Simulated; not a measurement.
# Cr4P4, PBE: a self-consistent calculation at fixed positions

Program: an electronic-structure code (development build), plane waves with its own PAW datasets. The cell is strained, with displaced atoms. It was generated, and needn't be a real material.

## Input

Lengths are in Å, energies in eV and positions fractional. Keys for the starting density, mixing and convergence are left out.

```yaml
crystal:
  lattice:
    - [6.134789, -0.045554, 0.080399]
    - [-0.041152, 5.432425, 0.096332]
    - [0.042365, 0.056191, 3.127599]
  atoms:
    - { symbol: Cr, position: [0.156107, 0.014575, 0.257651] }
    - { symbol: Cr, position: [0.847029, 0.008755, 0.755278] }
    - { symbol: Cr, position: [0.658464, 0.499326, 0.769429] }
    - { symbol: Cr, position: [0.342278, 0.486758, 0.244978] }
    - { symbol: P, position: [0.633851, 0.209254, 0.230624] }
    - { symbol: P, position: [0.365403, 0.803323, 0.755165] }
    - { symbol: P, position: [0.123077, 0.298202, 0.775261] }
    - { symbol: P, position: [0.87794, 0.705661, 0.241306] }
kpoints:
  mp_grid: { grid: [3, 4, 6], shift: [0.5, 0.0, 0.5] }
magnetization:
  spin_polarized: false
scf:
  occupations: { method: fermi_dirac }
  lower_state_search: "off"
hamiltonian:
  pseudopotentials: { kind: paw }
  xc: pbe
basis:
  ecutwfc: 420
```

## Result

- Free energy: -16535.2232 eV per cell, -2066.9029 eV per atom (its zero depends on the PAW datasets)
- Energy extrapolated to zero smearing: -16535.1016 eV per cell
- Valence electrons: 76
- k-points at the start of the run: 36
- Spin: not polarised

Electrons near each atom are the smooth valence density's integral over a sphere (radii in Å: Cr 1.40, P 1.39). The spheres may overlap, only waves up to 11 Å⁻¹ are summed, and the values aren't ionic charges.

| Atom | Electrons |
|---|---|
| Cr 1 | 14.25 |
| Cr 2 | 14.19 |
| Cr 3 | 14.16 |
| Cr 4 | 14.10 |
| P 5 | 5.15 |
| P 6 | 4.88 |
| P 7 | 5.22 |
| P 8 | 4.99 |

Long-wave Fourier components of the smooth valence density, as the integral over the cell of the density times exp(-iG·r), in electrons:

| h k l | d, Å | Re | Im |
|---|---|---|---|
| 1 0 0 | 6.133 | 0.88 | -0.14 |
| 0 1 0 | 5.429 | 0.01 | -2.94 |
| 1 -1 0 | 4.097 | 23.2 | 0.02 |
| 1 1 0 | 4.034 | 21.5 | -0.58 |
| 0 0 1 | 3.125 | 2.12 | -0.07 |
| 2 0 0 | 3.066 | -14.9 | 0.15 |
| 1 0 1 | 2.816 | -26.2 | 1.51 |
| 1 0 -1 | 2.755 | 24.5 | 1.06 |
| 0 1 1 | 2.752 | -2.54 | -0.15 |
| 0 2 0 | 2.715 | 30.0 | -0.77 |
| 2 -1 0 | 2.688 | 5.42 | -0.52 |
| 0 1 -1 | 2.667 | -0.52 | -0.41 |
| 2 1 0 | 2.652 | -3.95 | 1.06 |
| 1 1 1 | 2.526 | 3.92 | 1.63 |

This state isn't known to be the ground state. Spin polarisation was switched off, and a magnetic state may lie much lower.
